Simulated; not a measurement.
# Cr2Cl4, r2SCAN: a self-consistent calculation at fixed positions

Program: an electronic-structure code (development build), plane waves with its own PAW datasets. The cell is strained, with displaced atoms. It was generated, and needn't be a real material.

## Input

Lengths are in Å, energies in eV and positions fractional. Keys for the starting density, mixing and convergence are left out.

```yaml
crystal:
  lattice:
    - [6.03664, -0.012004, 0.043994]
    - [-0.01331, 6.645342, -0.070629]
    - [0.025687, -0.037191, 3.43921]
  atoms:
    - { symbol: Cr, position: [0.997171, 0.993055, 0.006807] }
    - { symbol: Cr, position: [0.500501, 0.506014, 0.498545] }
    - { symbol: Cl, position: [0.273807, 0.356677, 0.008542] }
    - { symbol: Cl, position: [0.715249, 0.639114, 0.99032] }
    - { symbol: Cl, position: [0.78299, 0.135169, 0.499898] }
    - { symbol: Cl, position: [0.219567, 0.863461, 0.514444] }
kpoints:
  mp_grid: { grid: [3, 3, 5], shift: [0.5, 0.0, 0.5] }
magnetization:
  spin_polarized: false
scf:
  occupations: { method: gaussian, width: 0.2402 }
  lower_state_search: "off"
hamiltonian:
  pseudopotentials: { kind: paw }
  xc: r2scan
basis:
  ecutwfc: 500
```

## Result

- Free energy: -11101.7516 eV per cell, -1850.2919 eV per atom (its zero depends on the PAW datasets)
- Energy extrapolated to zero smearing: -11101.5607 eV per cell
- Valence electrons: 56
- k-points at the start of the run: 23
- Spin: not polarised

Electrons near each atom are the smooth valence density's integral over a sphere (radii in Å: Cr 1.40, Cl 1.28). The spheres may overlap, only waves up to 11 Å⁻¹ are summed, and the values aren't ionic charges.

| Atom | Electrons |
|---|---|
| Cr 1 | 13.16 |
| Cr 2 | 13.11 |
| Cl 3 | 6.25 |
| Cl 4 | 6.29 |
| Cl 5 | 6.28 |
| Cl 6 | 6.28 |

Long-wave Fourier components of the smooth valence density, as the integral over the cell of the density times exp(-iG·r), in electrons:

| h k l | d, Å | Re | Im |
|---|---|---|---|
| 0 1 0 | 6.644 | 0.31 | 0.94 |
| 1 0 0 | 6.036 | 0.18 | 0.15 |
| 1 -1 0 | 4.476 | 25.3 | 0.39 |
| 1 1 0 | 4.459 | 24.8 | -0.10 |
| 0 0 1 | 3.438 | 0.00 | -0.12 |
| 0 2 0 | 3.322 | 17.2 | 0.06 |
| 0 1 -1 | 3.081 | 10.1 | 0.10 |
| 0 1 1 | 3.027 | 8.99 | -0.15 |
| 2 0 0 | 3.018 | 5.82 | -0.08 |
| 1 0 1 | 3.007 | 15.8 | -0.19 |
| 1 0 -1 | 2.969 | 15.8 | 0.35 |
| 1 -2 0 | 2.915 | -12.9 | -1.25 |
| 1 2 0 | 2.906 | 13.0 | 2.13 |
| 1 -1 1 | 2.761 | 9.39 | -1.09 |

This state isn't known to be the ground state. Spin polarisation was switched off, and a magnetic state may lie much lower.
